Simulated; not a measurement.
# Au2Sm2, LDA with spin-orbit coupling: a self-consistent calculation at fixed positions

Program: an electronic-structure code (development build), plane waves with its own PAW datasets. The cell matches entry 1510300 of the Crystallography Open Database, at 0.982 times its volume per atom.

## Input

Lengths are in Å, energies in eV and positions fractional. Keys for the starting density, mixing and convergence are left out.

```yaml
crystal:
  lattice:
    - [3.59873847, 0.0, 0.0]
    - [0.0, 3.59873847, 0.0]
    - [0.0, 0.0, 7.19747694]
  atoms:
    - { symbol: Au, position: [0.0, 0.0, 0.0] }
    - { symbol: Au, position: [0.0, 0.0, 0.5] }
    - { symbol: Sm, position: [0.5, 0.5, 0.25], spin: 5, spin_axis: [-0.58449, 0.79795, -0.14713] }
    - { symbol: Sm, position: [0.5, 0.5, 0.75], spin: 5, spin_axis: [-0.58449, 0.79795, -0.14713] }
kpoints:
  mp_grid: { grid: [5, 5, 3], shift: [0.5, 0.5, 0.5] }
magnetization:
  noncollinear: true
  spin_orbit: true
scf:
  occupations: { method: fermi_dirac }
hamiltonian:
  pseudopotentials: { kind: paw_fr }
  xc: lda
basis:
  ecutwfc: 420
```

## Result

- Free energy: -41918.6201 eV per cell, -10479.6550 eV per atom (its zero depends on the PAW datasets)
- Energy extrapolated to zero smearing: -41918.3684 eV per cell
- Valence electrons: 70
- k-points at the start of the run: 38
- Spin: spinor wavefunctions
- Total spin moment of the cell: about (0.0, 11.7, 0.1) μB

Electrons near each atom are the smooth valence density's integral over a sphere (radii in Å: Au 1.40, Sm 1.40). The spheres may overlap, only waves up to 11 Å⁻¹ are summed, and the values aren't ionic charges. The spin moments are the program's own, under a smooth weight round each atom that overlaps its neighbours', so an atom can show some of a neighbour's spin and they needn't add up to the total.

| Atom | Electrons | Spin moment (x, y, z), μB |
|---|---|---|
| Au 1 | 17.90 | 0.00, 0.03, 0.00 |
| Au 2 | 17.90 | 0.00, 0.03, 0.00 |
| Sm 3 | 13.81 | 0.00, 5.24, 0.03 |
| Sm 4 | 13.81 | 0.00, 5.24, 0.03 |

Long-wave Fourier components of the smooth valence density, as its integral over the cell times exp(-iG·r), in electrons:

| h k l | d, Å | Re | Im |
|---|---|---|---|
| 0 0 2 | 3.599 | 6.56 | 0.00 |
| 0 1 0 | 3.599 | 6.61 | 0.00 |
| 1 0 0 | 3.599 | 6.59 | 0.00 |
| 0 1 2 | 2.545 | 34.3 | 0.00 |
| 0 1 -2 | 2.545 | 34.3 | 0.00 |
| 1 0 2 | 2.545 | 34.4 | 0.00 |
| 1 0 -2 | 2.545 | 34.4 | 0.00 |
| 1 1 0 | 2.545 | 34.4 | 0.00 |
| 1 -1 0 | 2.545 | 34.4 | 0.00 |
| 1 1 2 | 2.078 | 3.62 | 0.00 |
| 1 1 -2 | 2.078 | 3.62 | 0.00 |
| 1 -1 2 | 2.078 | 3.62 | 0.00 |
| 1 -1 -2 | 2.078 | 3.62 | 0.00 |
| 0 0 4 | 1.799 | 19.9 | 0.00 |

This state isn't known to be the ground state. An open f shell has many self-consistent states, and a run often ends in a higher one.
